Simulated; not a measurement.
# OFeGe3Cu2Si2Sr, r2SCAN: a self-consistent calculation at fixed positions

Program: an electronic-structure code (development build), plane waves with its own PAW datasets. The cell is a stack of two films. It was generated, and needn't be a real material.

## Input

Lengths are in Å, energies in eV and positions fractional. Keys for the starting density, mixing and convergence are left out.

```yaml
crystal:
  lattice:
    - [5.56906, -0.010928, -0.002966]
    - [1.503239, -3.794541, -0.007029]
    - [-0.004461, 0.013748, 8.403219]
  atoms:
    - { symbol: O, position: [0.44091, 0.064269, 0.344407] }
    - { symbol: Fe, position: [0.017989, 0.771548, 0.198141] }
    - { symbol: Ge, position: [0.389418, 0.588595, 0.122859] }
    - { symbol: Ge, position: [0.867974, 0.365004, 0.248726] }
    - { symbol: Ge, position: [0.712332, 0.960248, 0.049356] }
    - { symbol: Cu, position: [0.316245, 0.501764, 0.884632] }
    - { symbol: Cu, position: [0.150637, 0.072838, 0.63613] }
    - { symbol: Si, position: [0.922358, 0.668354, 0.703679] }
    - { symbol: Si, position: [0.519223, 0.860976, 0.816649] }
    - { symbol: Sr, position: [0.59549, 0.308983, 0.522626] }
kpoints:
  mp_grid: { grid: [4, 5, 2], shift: [0.0, 0.5, 0.5] }
magnetization:
  spin_polarized: false
scf:
  occupations: { method: fermi_dirac, width: 0.0849 }
  lower_state_search: "off"
hamiltonian:
  pseudopotentials: { kind: paw }
  xc: r2scan
basis:
  ecutwfc: 500
```

## Result

- Free energy: -36051.7279 eV per cell, -3605.1728 eV per atom (its zero depends on the PAW datasets)
- Energy extrapolated to zero smearing: -36051.6628 eV per cell
- Valence electrons: 120
- k-points at the start of the run: 20
- Spin: not polarised

Electrons near each atom are the smooth valence density's integral over a sphere (radii in Å: O 0.95, Fe 1.40, Ge 1.40, Cu 1.40, Si 1.40, Sr 1.40). The spheres may overlap, only waves up to 11 Å⁻¹ are summed, and the values aren't ionic charges.

| Atom | Electrons |
|---|---|
| O 1 | 5.50 |
| Fe 2 | 16.70 |
| Ge 3 | 13.54 |
| Ge 4 | 13.20 |
| Ge 5 | 13.38 |
| Cu 6 | 18.95 |
| Cu 7 | 18.52 |
| Si 8 | 3.39 |
| Si 9 | 3.69 |
| Sr 10 | 8.29 |

Long-wave Fourier components of the smooth valence density, as its integral over the cell times exp(-iG·r), in electrons:

| h k l | d, Å | Re | Im |
|---|---|---|---|
| 0 0 1 | 8.403 | 17.1 | -12.2 |
| 1 0 0 | 5.173 | 1.83 | -14.7 |
| 1 0 1 | 4.406 | 13.1 | -7.95 |
| 1 0 -1 | 4.405 | -31.2 | 6.98 |
| 0 0 2 | 4.202 | -11.8 | -22.7 |
| 1 1 0 | 3.802 | 16.2 | 14.8 |
| 0 1 0 | 3.792 | -2.91 | 1.55 |
| 1 1 -1 | 3.468 | -1.78 | 31.3 |
| 0 1 -1 | 3.460 | -27.2 | 16.4 |
| 1 1 1 | 3.460 | 12.1 | 29.3 |
| 0 1 1 | 3.452 | -6.62 | 25.9 |
| 1 0 2 | 3.262 | -20.1 | -13.6 |
| 1 0 -2 | 3.261 | -25.6 | 22.1 |
| 1 1 -2 | 2.824 | 12.8 | 23.4 |

This state isn't known to be the ground state.
